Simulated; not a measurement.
# Y2O4Cu2, PBE: a self-consistent calculation at fixed positions

Program: an electronic-structure code (development build), plane waves with its own PAW datasets. The cell is a slab in vacuum. It was generated, and needn't be a real material.

## Input

Lengths are in Å, energies in eV and positions fractional. Keys for the starting density, mixing and convergence are left out.

```yaml
crystal:
  lattice:
    - [3.473994, 0.0, 0.0]
    - [1.654171, 3.015008, 0.0]
    - [0.0, 0.0, 25.33656455]
  atoms:
    - { symbol: "Y", position: [0.878658, 0.038166, 0.57561877] }
    - { symbol: "Y", position: [0.912262, 0.027254, 0.34928641] }
    - { symbol: O, position: [0.221938, 0.316621, 0.61521689] }
    - { symbol: O, position: [0.586145, 0.692242, 0.39607317] }
    - { symbol: O, position: [0.336509, 0.34307, 0.30972383] }
    - { symbol: O, position: [0.535648, 0.693005, 0.5318673] }
    - { symbol: Cu, position: [0.156729, 0.350419, 0.69027617] }
    - { symbol: Cu, position: [0.591854, 0.628821, 0.46826847] }
kpoints:
  mp_grid: { grid: [6, 6, 1], shift: [0.0, 0.0, 0.0] }
magnetization:
  spin_polarized: false
scf:
  occupations: { method: fermi_dirac }
hamiltonian:
  pseudopotentials: { kind: paw }
  xc: pbe
basis:
  ecutwfc: 420
```

## Result

- Free energy: -23222.9651 eV per cell, -2902.8706 eV per atom (its zero depends on the PAW datasets)
- Energy extrapolated to zero smearing: -23222.8802 eV per cell
- Valence electrons: 84
- k-points at the start of the run: 20
- Spin: not polarised

Electrons near each atom are the smooth valence density's integral over a sphere (radii in Å: Y 1.40, O 0.95, Cu 1.40). The spheres may overlap, only waves up to 11 Å⁻¹ are summed, and the values aren't ionic charges.

| Atom | Electrons |
|---|---|
| Y 1 | 9.14 |
| Y 2 | 9.15 |
| O 3 | 5.75 |
| O 4 | 5.69 |
| O 5 | 5.64 |
| O 6 | 5.89 |
| Cu 7 | 18.21 |
| Cu 8 | 19.59 |

Long-wave Fourier components of the smooth valence density, as its integral over the cell times exp(-iG·r), in electrons:

| h k l | d, Å | Re | Im |
|---|---|---|---|
| 0 0 1 | 25.337 | -58.7 | 5.90 |
| 0 0 2 | 12.668 | 9.65 | -2.50 |
| 0 0 3 | 8.445 | 15.2 | -6.11 |
| 0 0 4 | 6.334 | -2.49 | 8.24 |
| 0 0 5 | 5.067 | -17.7 | -1.44 |
| 0 0 6 | 4.223 | 14.9 | -3.27 |
| 0 0 7 | 3.619 | 5.81 | -4.17 |
| 0 0 8 | 3.167 | -16.4 | 18.7 |
| 1 0 0 | 3.046 | -5.71 | -2.81 |
| 1 0 1 | 3.024 | 24.6 | 5.98 |
| 1 0 -1 | 3.024 | -3.31 | -18.5 |
| 0 1 0 | 3.015 | -15.8 | -2.88 |
| 0 1 1 | 2.994 | 24.2 | -13.4 |
| 0 1 -1 | 2.994 | -3.25 | -1.28 |

This state isn't known to be the ground state.
